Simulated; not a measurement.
# Bi2PrClTe4, r2SCAN: a self-consistent calculation at fixed positions

Program: an electronic-structure code (development build), plane waves with its own PAW datasets. The cell is a known structure type with other elements put in, then strained and with its atoms displaced. It was generated, and needn't be a real material.

## Input

Lengths are in Å, energies in eV and positions fractional. Keys for the starting density, mixing and convergence are left out.

```yaml
crystal:
  lattice:
    - [4.735925, -0.011201, -0.012637]
    - [-0.011201, 4.68763, 0.046584]
    - [-0.029625, 0.10921, 11.242965]
  atoms:
    - { symbol: Bi, position: [0.492311, 0.529241, 0.739451] }
    - { symbol: Bi, position: [0.576449, 0.480875, 0.279426] }
    - { symbol: Pr, position: [0.015446, 0.961373, 0.96687] }
    - { symbol: Cl, position: [0.936854, 0.939894, 0.499801] }
    - { symbol: Te, position: [0.486658, 0.026823, 0.848772] }
    - { symbol: Te, position: [0.974051, 0.447631, 0.820966] }
    - { symbol: Te, position: [0.48008, 0.945009, 0.149122] }
    - { symbol: Te, position: [0.026051, 0.501591, 0.164336] }
kpoints:
  mp_grid: { grid: [4, 4, 2], shift: [0.0, 0.5, 0.0] }
magnetization:
  spin_polarized: false
scf:
  occupations: { method: cold, width: 0.0245 }
  lower_state_search: standard
hamiltonian:
  pseudopotentials: { kind: paw }
  xc: r2scan
basis:
  ecutwfc: 500
```

## Result

- Free energy: -60828.0733 eV per cell, -7603.5092 eV per atom (its zero depends on the PAW datasets)
- Energy extrapolated to zero smearing: -60828.0739 eV per cell
- Valence electrons: 114
- k-points at the start of the run: 16
- Spin: not polarised

Electrons near each atom are the smooth valence density's integral over a sphere (radii in Å: Bi 1.40, Pr 1.40, Cl 1.28, Te 1.40). The spheres may overlap, only waves up to 11 Å⁻¹ are summed, and the values aren't ionic charges.

| Atom | Electrons |
|---|---|
| Bi 1 | 13.21 |
| Bi 2 | 13.01 |
| Pr 3 | 10.80 |
| Cl 4 | 6.11 |
| Te 5 | 14.66 |
| Te 6 | 14.65 |
| Te 7 | 14.35 |
| Te 8 | 14.42 |

Long-wave Fourier components of the smooth valence density, as its integral over the cell times exp(-iG·r), in electrons:

| h k l | d, Å | Re | Im |
|---|---|---|---|
| 0 0 1 | 11.241 | 33.8 | 3.49 |
| 0 0 2 | 5.621 | -31.2 | 5.30 |
| 1 0 0 | 4.736 | -7.18 | 3.19 |
| 0 1 0 | 4.687 | -8.40 | 3.08 |
| 1 0 -1 | 4.372 | 1.32 | -6.10 |
| 0 1 1 | 4.356 | 13.3 | 1.95 |
| 1 0 1 | 4.356 | 4.62 | -4.54 |
| 0 1 -1 | 4.296 | 3.26 | -2.38 |
| 0 0 3 | 3.747 | -35.1 | -0.40 |
| 0 1 2 | 3.635 | 41.6 | 6.86 |
| 1 0 -2 | 3.631 | 27.2 | -2.10 |
| 1 0 2 | 3.612 | 17.8 | -2.00 |
| 0 1 -2 | 3.565 | 25.0 | 1.59 |
| 1 -1 0 | 3.339 | -14.4 | -2.04 |

This state isn't known to be the ground state.
